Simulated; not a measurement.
# TiB2, a composed functional: a self-consistent calculation at fixed positions

Program: an electronic-structure code (development build), plane waves with its own PAW datasets. The cell matches entry 2002799 of the Crystallography Open Database, at 1.015 times its volume per atom.

## Input

Lengths are in Å, energies in eV and positions fractional. Keys for the starting density, mixing and convergence are left out.

```yaml
crystal:
  lattice:
    - [1.521963, 2.636112, 0.0]
    - [-1.521963, 2.636112, 0.0]
    - [0.0, 0.0, 3.244094]
  atoms:
    - { symbol: Ti, position: [0.0, 0.0, 0.0] }
    - { symbol: B, position: [0.3333, 0.3334, 0.5] }
    - { symbol: B, position: [0.6666, 0.6667, 0.5] }
kpoints:
  mp_grid: { grid: [4, 4, 3], shift: [0, 0, 0] }
magnetization:
  spin_polarized: false
scf:
  occupations: { method: fermi_dirac, width: 0.0451 }
hamiltonian:
  pseudopotentials: { kind: paw }
  xc:
    exchange: pbe
    correlation: pbe
    exx: { coeff: 0.106, omega: 0.32 }
basis:
  ecutwfc: 420
```

## Result

The hybrid ran on the mesh above. Its free energy and density were then corrected to a 7×7×6 mesh, by adding the change that a PBE run showed between the two meshes.

- Free energy: -2814.5815 eV per cell, -938.1938 eV per atom (its zero depends on the PAW datasets)
- Valence electrons: 18
- k-points at the start of the run: 14
- Spin: not polarised

Electrons near each atom are the smooth valence density's integral over a sphere (radii in Å: Ti 1.40, B 1.15). The spheres may overlap, only waves up to 11 Å⁻¹ are summed, and the values aren't ionic charges.

| Atom | Electrons |
|---|---|
| Ti 1 | 11.38 |
| B 2 | 3.41 |
| B 3 | 3.41 |

Long-wave Fourier components of the smooth valence density, as its integral over the cell times exp(-iG·r), in electrons:

| h k l | d, Å | Re | Im |
|---|---|---|---|
| 0 0 1 | 3.244 | 4.62 | 0.00 |
| 0 1 0 | 2.636 | 5.33 | 0.00 |
| 1 0 0 | 2.636 | 5.33 | 0.00 |
| 1 1 0 | 2.636 | 5.33 | 0.00 |
| 0 1 1 | 2.046 | 5.49 | 0.00 |
| 0 1 -1 | 2.046 | 5.49 | 0.00 |
| 1 0 1 | 2.046 | 5.49 | 0.00 |
| 1 0 -1 | 2.046 | 5.49 | 0.00 |
| 1 1 1 | 2.046 | 5.49 | 0.00 |
| 1 1 -1 | 2.046 | 5.49 | 0.00 |
| 0 0 2 | 1.622 | 3.83 | 0.00 |
| 1 -1 0 | 1.522 | 3.15 | 0.00 |
| 1 2 0 | 1.522 | 3.15 | 0.00 |
| 2 1 0 | 1.522 | 3.15 | 0.00 |

This state isn't known to be the ground state.
